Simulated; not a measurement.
# Cu2Bi4S8, PBE: a self-consistent calculation at fixed positions

Program: an electronic-structure code (development build), plane waves with its own PAW datasets. The cell is a known structure type with other elements put in, at an estimated volume. It was generated, and needn't be a real material.

## Input

Lengths are in Å, energies in eV and positions fractional. Keys for the starting density, mixing and convergence are left out.

```yaml
crystal:
  lattice:
    - [0.0, 0.0, 6.687609]
    - [4.880241, -4.880241, 3.343805]
    - [4.880241, 4.880241, -3.343805]
  atoms:
    - { symbol: Cu, position: [0.1763, 0.0, 0.0] }
    - { symbol: Cu, position: [0.671, 0.0, 0.0] }
    - { symbol: Bi, position: [0.3316, 0.8367, 0.4999] }
    - { symbol: Bi, position: [0.1683, 0.5001, 0.8367] }
    - { symbol: Bi, position: [0.6684, 0.1633, 0.5001] }
    - { symbol: Bi, position: [0.8317, 0.4999, 0.1633] }
    - { symbol: S, position: [0.857, 0.895, 0.301] }
    - { symbol: S, position: [0.752, 0.699, 0.895] }
    - { symbol: S, position: [0.451, 0.105, 0.699] }
    - { symbol: S, position: [0.556, 0.301, 0.105] }
    - { symbol: S, position: [0.262, 0.101, 0.303] }
    - { symbol: S, position: [0.363, 0.697, 0.101] }
    - { symbol: S, position: [0.06, 0.899, 0.697] }
    - { symbol: S, position: [0.959, 0.303, 0.899] }
kpoints:
  mp_grid: { grid: [3, 3, 3], shift: [0.0, 0.0, 0.0] }
magnetization:
  spin_polarized: false
scf:
  occupations: { method: fermi_dirac }
  lower_state_search: "off"
hamiltonian:
  pseudopotentials: { kind: paw }
  xc: pbe
total_charge: -2
basis:
  ecutwfc: 420
```

## Result

- Free energy: -70033.4727 eV per cell, -5002.3909 eV per atom (its zero depends on the PAW datasets)
- Energy extrapolated to zero smearing: -70033.3907 eV per cell
- Valence electrons: 148
- k-points at the start of the run: 6
- Spin: not polarised

Electrons near each atom are the smooth valence density's integral over a sphere (radii in Å: Cu 1.40, Bi 1.40, S 1.32). The spheres may overlap, only waves up to 11 Å⁻¹ are summed, and the values aren't ionic charges.

| Atom | Electrons |
|---|---|
| Cu 1 | 19.13 |
| Cu 2 | 19.14 |
| Bi 3 | 12.91 |
| Bi 4 | 12.91 |
| Bi 5 | 12.91 |
| Bi 6 | 12.91 |
| S 7 | 5.52 |
| S 8 | 5.52 |
| S 9 | 5.52 |
| S 10 | 5.52 |
| S 11 | 5.53 |
| S 12 | 5.53 |
| S 13 | 5.53 |
| S 14 | 5.53 |

Long-wave Fourier components of the smooth valence density, as its integral over the cell times exp(-iG·r), in electrons:

| h k l | d, Å | Re | Im |
|---|---|---|---|
| 0 0 1 | 6.902 | 33.2 | 0.00 |
| 0 1 0 | 6.902 | 33.2 | 0.00 |
| 1 1 -1 | 5.517 | -0.91 | -0.48 |
| 1 0 0 | 5.517 | -0.91 | -0.48 |
| 1 0 -1 | 5.517 | -0.91 | -0.48 |
| 1 1 0 | 5.517 | -0.91 | -0.48 |
| 0 1 -1 | 4.880 | 1.37 | 0.00 |
| 0 1 1 | 4.880 | 1.37 | 0.00 |
| 1 0 1 | 3.655 | 23.3 | 6.60 |
| 1 0 -2 | 3.655 | -23.9 | -6.96 |
| 1 1 -2 | 3.655 | 23.3 | 6.60 |
| 1 2 0 | 3.655 | 23.3 | 6.60 |
| 1 2 -1 | 3.655 | -23.9 | -6.96 |
| 1 -1 0 | 3.655 | -23.9 | -6.96 |

This state isn't known to be the ground state.
